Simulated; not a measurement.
# Co8Al4Pr7, RPBE: a self-consistent calculation at fixed positions

Program: an electronic-structure code (development build), plane waves with its own PAW datasets. The cell is a crystal's, with a point defect. It was generated, and needn't be a real material.

## Input

Lengths are in Å, energies in eV and positions fractional. Keys for the starting density, mixing and convergence are left out.

```yaml
crystal:
  lattice:
    - [-1.757518, 7.73772, 4.057712]
    - [6.067784, -2.57181, 4.425451]
    - [2.020037, 2.767439, -4.295622]
  atoms:
    - { symbol: Co, position: [0.362753, 0.251309, 0.657479] }
    - { symbol: Co, position: [0.323445, 0.752537, 0.097945] }
    - { symbol: Co, position: [0.872256, 0.249724, 0.151974] }
    - { symbol: Co, position: [0.848079, 0.753505, 0.625465] }
    - { symbol: Co, position: [0.150163, 0.242286, 0.380822] }
    - { symbol: Co, position: [0.142091, 0.756858, 0.899038] }
    - { symbol: Co, position: [0.636795, 0.236577, 0.886386] }
    - { symbol: Co, position: [0.631977, 0.740925, 0.378124] }
    - { symbol: Al, position: [0.00246, 9.2e-05, 0.008548] }
    - { symbol: Al, position: [0.003583, 0.52508, 0.477262] }
    - { symbol: Al, position: [0.51012, 0.008678, 0.464629] }
    - { symbol: Al, position: [0.509846, 0.515636, 0.029371] }
    - { symbol: Pr, position: [0.162182, 0.399502, 0.913872] }
    - { symbol: Pr, position: [0.155413, 0.878151, 0.478073] }
    - { symbol: Pr, position: [0.66445, 0.387963, 0.468828] }
    - { symbol: Pr, position: [0.660607, 0.889552, 0.962068] }
    - { symbol: Pr, position: [0.339776, 0.07622, 0.051339] }
    - { symbol: Pr, position: [0.367482, 0.623399, 0.540741] }
    - { symbol: Pr, position: [0.888338, 0.589189, 0.012038] }
kpoints:
  mp_grid: { grid: [2, 3, 4], shift: [0.0, 0.5, 0.5] }
magnetization:
  spin_polarized: false
scf:
  occupations: { method: fermi_dirac }
  lower_state_search: "off"
hamiltonian:
  pseudopotentials: { kind: paw }
  xc: rpbe
basis:
  ecutwfc: 420
```

## Result

- Free energy: -91820.0571 eV per cell, -4832.6346 eV per atom (its zero depends on the PAW datasets)
- Energy extrapolated to zero smearing: -91818.8645 eV per cell
- Valence electrons: 239
- k-points at the start of the run: 12
- Spin: not polarised

Electrons near each atom are the smooth valence density's integral over a sphere (radii in Å: Co 1.39, Al 1.40, Pr 1.40). The spheres may overlap, only waves up to 11 Å⁻¹ are summed, and the values aren't ionic charges.

| Atom | Electrons |
|---|---|
| Co 1 | 16.85 |
| Co 2 | 17.33 |
| Co 3 | 16.66 |
| Co 4 | 16.81 |
| Co 5 | 16.66 |
| Co 6 | 17.49 |
| Co 7 | 16.56 |
| Co 8 | 16.86 |
| Al 9 | 2.35 |
| Al 10 | 2.40 |
| Al 11 | 2.30 |
| Al 12 | 2.36 |
| Pr 13 | 10.68 |
| Pr 14 | 10.70 |
| Pr 15 | 10.58 |
| Pr 16 | 10.61 |
| Pr 17 | 10.70 |
| Pr 18 | 10.65 |
| Pr 19 | 10.67 |

Long-wave Fourier components of the smooth valence density, as the integral over the cell of the density times exp(-iG·r), in electrons:

| h k l | d, Å | Re | Im |
|---|---|---|---|
| 1 0 0 | 8.758 | -3.63 | -13.9 |
| 0 1 0 | 7.396 | -5.89 | 10.1 |
| 1 -1 0 | 6.249 | -5.41 | -12.2 |
| 0 0 1 | 5.203 | 11.7 | 1.94 |
| 1 1 0 | 5.197 | -6.46 | -2.89 |
| 0 1 -1 | 5.096 | 11.0 | 1.39 |
| 1 0 -1 | 4.577 | 4.64 | 3.65 |
| 1 -1 1 | 4.560 | -25.3 | 8.55 |
| 2 0 0 | 4.379 | -39.6 | -9.14 |
| 1 0 1 | 4.375 | 10.4 | -6.65 |
| 1 1 -1 | 4.264 | 72.3 | 18.0 |
| 2 -1 0 | 4.117 | -2.14 | -0.80 |
| 0 1 1 | 3.728 | 5.43 | -4.77 |
| 0 2 0 | 3.698 | -93.9 | 5.06 |

This state isn't known to be the ground state. Spin polarisation was switched off, and a magnetic state may lie much lower.
